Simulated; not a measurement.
# Ga, a composed functional: a self-consistent calculation at fixed positions

Program: an electronic-structure code (development build), plane waves with its own PAW datasets. The system is an isolated atom, molecule or cluster in a periodic box.

## Input

Lengths are in Å, energies in eV and positions fractional. Keys for the starting density, mixing and convergence are left out.

```yaml
crystal:
  lattice:
    - [8.498907, 0.0, 0.0]
    - [0.0, 10.381536, 0.0]
    - [0.0, 0.0, 10.092426]
  atoms:
    - { symbol: Ga, position: [0.851642, 0.504434, 0.644528] }
kpoints:
  mp_grid: { grid: [1, 1, 1], shift: [0.0, 0.0, 0.0] }
magnetization:
  spin_polarized: false
scf:
  occupations: { method: fermi_dirac, width: 0.0394 }
  lower_state_search: "off"
hamiltonian:
  pseudopotentials: { kind: paw }
  xc: { exchange: r2scan, correlation: pbesol }
basis:
  ecutwfc: 500
```

## Result

- Free energy: -3791.8855 eV per cell, -3791.8855 eV per atom (its zero depends on the PAW datasets)
- Energy extrapolated to zero smearing: -3791.8411 eV per cell
- Valence electrons: 13
- k-points at the start of the run: 1
- Spin: not polarised

Electrons near each atom are the smooth valence density's integral over a sphere (radii in Å: Ga 1.40). The spheres may overlap, only waves up to 11 Å⁻¹ are summed, and the values aren't ionic charges.

| Atom | Electrons |
|---|---|
| Ga 1 | 11.49 |

Long-wave Fourier components of the smooth valence density, as its integral over the cell times exp(-iG·r), in electrons:

| h k l | d, Å | Re | Im |
|---|---|---|---|
| 0 1 0 | 10.382 | -12.4 | 0.35 |
| 0 0 1 | 10.092 | -7.61 | 9.76 |
| 1 0 0 | 8.499 | 7.34 | 9.89 |
| 0 1 1 | 7.237 | 7.04 | -9.56 |
| 0 1 -1 | 7.237 | 7.56 | 9.16 |
| 1 1 0 | 6.576 | -7.30 | -9.29 |
| 1 -1 0 | 6.576 | -6.77 | -9.68 |
| 1 0 1 | 6.501 | -11.8 | -0.28 |
| 1 0 -1 | 6.501 | 3.14 | -11.4 |
| 1 1 1 | 5.510 | 11.3 | -0.04 |
| 1 1 -1 | 5.510 | -2.72 | 11.0 |
| 1 -1 1 | 5.510 | 11.3 | 0.59 |
| 1 -1 -1 | 5.510 | -3.32 | 10.9 |
| 0 2 0 | 5.191 | 11.0 | -0.62 |

This state isn't known to be the ground state.
